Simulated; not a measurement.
# SnPdTa, PBE: a self-consistent calculation at fixed positions

Program: an electronic-structure code (development build), plane waves with its own PAW datasets. The cell is a known structure type with other elements put in, then strained and with its atoms displaced. It was generated, and needn't be a real material.

## Input

Lengths are in Å, energies in eV and positions fractional. Keys for the starting density, mixing and convergence are left out.

```yaml
crystal:
  lattice:
    - [-0.043164, 3.140721, 3.172975]
    - [2.945098, 0.013054, 3.116757]
    - [2.987781, 3.127186, -0.029629]
  atoms:
    - { symbol: Sn, position: [0.974732, 0.916119, 0.115669] }
    - { symbol: Pd, position: [0.269625, 0.219661, 0.282243] }
    - { symbol: Ta, position: [0.476289, 0.509666, 0.551983] }
kpoints:
  mp_grid: { grid: [5, 5, 5], shift: [0.0, 0.5, 0.0] }
magnetization:
  spin_polarized: false
scf:
  occupations: { method: fermi_dirac }
  lower_state_search: "off"
hamiltonian:
  pseudopotentials: { kind: paw }
  xc: pbe
basis:
  ecutwfc: 420
```

## Result

- Free energy: -22928.6506 eV per cell, -7642.8835 eV per atom (its zero depends on the PAW datasets)
- Energy extrapolated to zero smearing: -22928.6002 eV per cell
- Valence electrons: 45
- k-points at the start of the run: 63
- Spin: not polarised

Electrons near each atom are the smooth valence density's integral over a sphere (radii in Å: Sn 1.40, Pd 1.40, Ta 1.40). The spheres may overlap, only waves up to 11 Å⁻¹ are summed, and the values aren't ionic charges.

| Atom | Electrons |
|---|---|
| Sn 1 | 12.58 |
| Pd 2 | 17.81 |
| Ta 3 | 11.14 |

Long-wave Fourier components of the smooth valence density, as its integral over the cell times exp(-iG·r), in electrons:

| h k l | d, Å | Re | Im |
|---|---|---|---|
| 1 0 0 | 3.610 | -0.12 | -12.8 |
| 0 0 1 | 3.590 | -3.05 | -16.6 |
| 1 1 1 | 3.542 | 3.53 | 14.4 |
| 0 1 0 | 3.523 | 2.78 | -7.58 |
| 1 1 0 | 3.159 | 1.36 | 5.18 |
| 1 0 1 | 3.127 | 2.44 | -1.88 |
| 0 1 1 | 2.987 | 2.31 | -3.93 |
| 2 1 1 | 2.232 | 18.5 | -1.88 |
| 0 1 -1 | 2.213 | 13.7 | 9.95 |
| 1 0 -1 | 2.201 | 15.8 | 7.10 |
| 1 1 2 | 2.160 | 15.3 | -8.86 |
| 1 -1 0 | 2.160 | 17.0 | -3.77 |
| 1 2 1 | 2.141 | 16.8 | 1.94 |
| 2 1 0 | 1.913 | 0.60 | 9.62 |

This state isn't known to be the ground state.
